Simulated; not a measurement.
# Cs, a composed functional: a self-consistent calculation at fixed positions

Program: an electronic-structure code (development build), plane waves with its own PAW datasets. The system is an isolated atom, molecule or cluster in a periodic box.

## Input

Lengths are in Å, energies in eV and positions fractional. Keys for the starting density, mixing and convergence are left out.

```yaml
crystal:
  lattice:
    - [9.44281, 0.0, 0.0]
    - [0.0, 11.486059, 0.0]
    - [0.0, 0.0, 9.004758]
  atoms:
    - { symbol: Cs, position: [0.473083, 0.27885, 0.989728] }
kpoints:
  mp_grid: { grid: [1, 1, 1], shift: [0.0, 0.0, 0.0] }
magnetization:
  spin_polarized: false
scf:
  occupations: { method: fermi_dirac }
  lower_state_search: "off"
hamiltonian:
  pseudopotentials: { kind: paw }
  xc: { exchange: b88, correlation: lyp }
basis:
  ecutwfc: 420
```

## Result

- Free energy: -5689.2051 eV per cell, -5689.2051 eV per atom (its zero depends on the PAW datasets)
- Energy extrapolated to zero smearing: -5689.1358 eV per cell
- Valence electrons: 9
- k-points at the start of the run: 1
- Spin: not polarised

Electrons near each atom are the smooth valence density's integral over a sphere (radii in Å: Cs 1.40). The spheres may overlap, only waves up to 11 Å⁻¹ are summed, and the values aren't ionic charges.

| Atom | Electrons |
|---|---|
| Cs 1 | 6.63 |

Long-wave Fourier components of the smooth valence density, as its integral over the cell times exp(-iG·r), in electrons:

| h k l | d, Å | Re | Im |
|---|---|---|---|
| 0 1 0 | 11.486 | -1.46 | -7.97 |
| 1 0 0 | 9.443 | -7.58 | -1.29 |
| 0 0 1 | 9.005 | 7.55 | 0.49 |
| 1 1 0 | 7.294 | 0.09 | 7.06 |
| 1 -1 0 | 7.294 | 2.42 | -6.63 |
| 0 1 1 | 7.087 | -0.81 | -6.91 |
| 0 1 -1 | 7.087 | -1.69 | -6.75 |
| 1 0 1 | 6.517 | -6.49 | -1.55 |
| 1 0 -1 | 6.517 | -6.64 | -0.70 |
| 0 2 0 | 5.743 | -5.89 | 2.24 |
| 1 1 1 | 5.668 | -0.32 | 6.19 |
| 1 1 -1 | 5.668 | 0.47 | 6.18 |
| 1 -1 1 | 5.668 | 2.50 | -5.67 |
| 1 -1 -1 | 5.668 | 1.75 | -5.94 |

This state isn't known to be the ground state.
